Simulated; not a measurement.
# Sr2Au4, r2SCAN: a self-consistent calculation at fixed positions

Program: an electronic-structure code (development build), plane waves with its own PAW datasets. The cell is strained, with displaced atoms. It was generated, and needn't be a real material.

## Input

Lengths are in Å, energies in eV and positions fractional. Keys for the starting density, mixing and convergence are left out.

```yaml
crystal:
  lattice:
    - [-2.316928, 3.7471, 4.09985]
    - [4.66225, -0.011463, 0.026633]
    - [2.298663, 3.701001, -4.068347]
  atoms:
    - { symbol: Sr, position: [0.787253, 0.58807, 0.692418] }
    - { symbol: Sr, position: [0.194336, 0.429928, 0.334551] }
    - { symbol: Au, position: [0.222387, 0.196811, 0.85431] }
    - { symbol: Au, position: [0.608771, 0.184323, 0.290833] }
    - { symbol: Au, position: [0.759413, 0.828193, 0.117924] }
    - { symbol: Au, position: [0.411386, 0.811383, 0.73403] }
kpoints:
  mp_grid: { grid: [3, 5, 4], shift: [0.0, 0.5, 0.5] }
magnetization:
  spin_polarized: false
scf:
  occupations: { method: fermi_dirac, width: 0.0696 }
  lower_state_search: "off"
hamiltonian:
  pseudopotentials: { kind: paw }
  xc: r2scan
basis:
  ecutwfc: 500
```

## Result

- Free energy: -59768.1822 eV per cell, -9961.3637 eV per atom (its zero depends on the PAW datasets)
- Energy extrapolated to zero smearing: -59768.1696 eV per cell
- Valence electrons: 96
- k-points at the start of the run: 30
- Spin: not polarised

Electrons near each atom are the smooth valence density's integral over a sphere (radii in Å: Sr 1.40, Au 1.40). The spheres may overlap, only waves up to 11 Å⁻¹ are summed, and the values aren't ionic charges.

| Atom | Electrons |
|---|---|
| Sr 1 | 8.07 |
| Sr 2 | 8.06 |
| Au 3 | 17.98 |
| Au 4 | 17.96 |
| Au 5 | 17.96 |
| Au 6 | 18.03 |

Long-wave Fourier components of the smooth valence density, as the integral over the cell of the density times exp(-iG·r), in electrons:

| h k l | d, Å | Re | Im |
|---|---|---|---|
| 1 0 0 | 5.535 | -18.5 | 2.19 |
| 0 0 1 | 5.488 | 9.73 | 2.95 |
| 1 0 -1 | 4.097 | -22.3 | 1.71 |
| 0 1 0 | 4.072 | 12.0 | -0.15 |
| 1 -1 -1 | 4.032 | 20.1 | -1.76 |
| 1 -1 0 | 3.961 | 5.29 | 5.87 |
| 0 1 1 | 3.943 | -1.36 | 2.12 |
| 1 0 1 | 3.724 | 30.5 | 0.75 |
| 1 1 0 | 2.861 | -20.6 | 0.16 |
| 0 1 -1 | 2.855 | 16.7 | 3.45 |
| 2 -1 -1 | 2.840 | -25.4 | -2.93 |
| 1 -1 -2 | 2.821 | 10.4 | 2.92 |
| 2 0 0 | 2.767 | -21.0 | -4.11 |
| 1 -1 1 | 2.748 | 17.0 | 5.54 |

This state isn't known to be the ground state.
